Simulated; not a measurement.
# BaAlGeH, a composed functional: a self-consistent calculation at fixed positions

Program: an electronic-structure code (development build), plane waves with its own PAW datasets. The cell is strained, with displaced atoms. It was generated, and needn't be a real material.

## Input

Lengths are in Å, energies in eV and positions fractional. Keys for the starting density, mixing and convergence are left out.

```yaml
crystal:
  lattice:
    - [2.271061, 3.553473, -0.118598]
    - [-2.323071, 3.583501, 0.059347]
    - [-0.213627, -0.041068, 5.211205]
  atoms:
    - { symbol: Ba, position: [0.060812, 0.976434, 0.028904] }
    - { symbol: Al, position: [0.711837, 0.668558, 0.546276] }
    - { symbol: Ge, position: [0.320409, 0.315198, 0.436956] }
    - { symbol: H, position: [0.688578, 0.636775, 0.896868] }
kpoints:
  mp_grid: { grid: [5, 5, 4], shift: [0.0, 0.0, 0.5] }
magnetization:
  spin_polarized: false
scf:
  occupations: { method: gaussian, width: 0.0244 }
  lower_state_search: "off"
hamiltonian:
  pseudopotentials: { kind: paw }
  xc: { exchange: r2scan, correlation: pbesol }
basis:
  ecutwfc: 500
```

## Result

- Free energy: -10843.6441 eV per cell, -2710.9110 eV per atom (its zero depends on the PAW datasets)
- Energy extrapolated to zero smearing: -10843.6441 eV per cell
- Valence electrons: 28
- k-points at the start of the run: 50
- Spin: not polarised

Electrons near each atom are the smooth valence density's integral over a sphere (radii in Å: Ba 1.40, Al 1.40, Ge 1.40, H 0.66). The spheres may overlap, only waves up to 11 Å⁻¹ are summed, and the values aren't ionic charges.

| Atom | Electrons |
|---|---|
| Ba 1 | 7.42 |
| Al 2 | 2.06 |
| Ge 3 | 13.12 |
| H 4 | 0.69 |

Long-wave Fourier components of the smooth valence density, as its integral over the cell times exp(-iG·r), in electrons:

| h k l | d, Å | Re | Im |
|---|---|---|---|
| 0 0 1 | 5.199 | -5.68 | -4.89 |
| 0 1 0 | 3.882 | -0.66 | -7.94 |
| 1 0 0 | 3.830 | -0.79 | -10.1 |
| 1 1 0 | 3.568 | -3.69 | 5.68 |
| 1 0 -1 | 3.202 | 11.9 | 6.27 |
| 0 1 1 | 3.201 | 3.28 | 9.59 |
| 0 1 -1 | 3.027 | 10.7 | 8.31 |
| 1 0 1 | 2.978 | 2.60 | 7.84 |
| 1 1 -1 | 2.965 | 5.90 | -9.25 |
| 1 1 1 | 2.919 | 12.0 | -6.03 |
| 0 0 2 | 2.599 | 8.83 | 6.01 |
| 1 -1 0 | 2.291 | 10.0 | -1.30 |
| 1 0 -2 | 2.231 | -5.31 | -2.22 |
| 0 1 2 | 2.220 | 3.93 | -7.82 |

This state isn't known to be the ground state.
